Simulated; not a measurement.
# PbCs2Cl6, a composed functional: a self-consistent calculation at fixed positions

Program: an electronic-structure code (development build), plane waves with its own PAW datasets. The cell matches entry 1010403 of the Crystallography Open Database, at 1.042 times its volume per atom.

## Input

Lengths are in Å, energies in eV and positions fractional. Keys for the starting density, mixing and convergence are left out.

```yaml
crystal:
  lattice:
    - [0.0, 5.279486, 5.279486]
    - [5.279486, 0.0, 5.279486]
    - [5.279486, 5.279486, 0.0]
  atoms:
    - { symbol: Pb, position: [0.0, 0.0, 0.0] }
    - { symbol: Cs, position: [0.25, 0.25, 0.25] }
    - { symbol: Cs, position: [0.75, 0.75, 0.75] }
    - { symbol: Cl, position: [0.76, 0.24, 0.24] }
    - { symbol: Cl, position: [0.24, 0.76, 0.24] }
    - { symbol: Cl, position: [0.24, 0.76, 0.76] }
    - { symbol: Cl, position: [0.76, 0.24, 0.76] }
    - { symbol: Cl, position: [0.24, 0.24, 0.76] }
    - { symbol: Cl, position: [0.76, 0.76, 0.24] }
kpoints:
  mp_grid: { grid: [3, 3, 3], shift: [0.0, 0.0, 0.0] }
magnetization:
  spin_polarized: false
scf:
  occupations: { method: fermi_dirac }
  lower_state_search: "off"
hamiltonian:
  pseudopotentials: { kind: paw }
  xc:
    exchange: { pbe: { weight: 1.0, kappa: 0.732, mu: 0.1993 } }
    correlation: pbesol
basis:
  ecutwfc: 420
```

## Result

- Free energy: -29683.5640 eV per cell, -3298.1738 eV per atom (its zero depends on the PAW datasets)
- Energy extrapolated to zero smearing: -29683.5638 eV per cell
- Valence electrons: 74
- k-points at the start of the run: 4
- Spin: not polarised

Electrons near each atom are the smooth valence density's integral over a sphere (radii in Å: Pb 1.40, Cs 1.40, Cl 1.28). The spheres may overlap, only waves up to 11 Å⁻¹ are summed, and the values aren't ionic charges.

| Atom | Electrons |
|---|---|
| Pb 1 | 12.00 |
| Cs 2 | 6.67 |
| Cs 3 | 6.67 |
| Cl 4 | 6.18 |
| Cl 5 | 6.18 |
| Cl 6 | 6.18 |
| Cl 7 | 6.18 |
| Cl 8 | 6.18 |
| Cl 9 | 6.18 |

Long-wave Fourier components of the smooth valence density, as its integral over the cell times exp(-iG·r), in electrons:

| h k l | d, Å | Re | Im |
|---|---|---|---|
| 0 1 0 | 6.096 | 13.8 | 0.00 |
| 1 0 0 | 6.096 | 13.8 | 0.00 |
| 1 1 1 | 6.096 | 13.8 | 0.00 |
| 0 0 1 | 6.096 | 13.8 | 0.00 |
| 0 1 1 | 5.279 | 10.2 | 0.00 |
| 1 0 1 | 5.279 | 10.2 | 0.00 |
| 1 1 0 | 5.279 | 10.2 | 0.00 |
| 1 -1 0 | 3.733 | 8.50 | 0.00 |
| 0 1 -1 | 3.733 | 8.50 | 0.00 |
| 1 0 -1 | 3.733 | 8.50 | 0.00 |
| 1 1 2 | 3.733 | 8.50 | 0.00 |
| 1 2 1 | 3.733 | 8.50 | 0.00 |
| 2 1 1 | 3.733 | 8.50 | 0.00 |
| 0 2 1 | 3.184 | 7.33 | 0.00 |

This state isn't known to be the ground state.
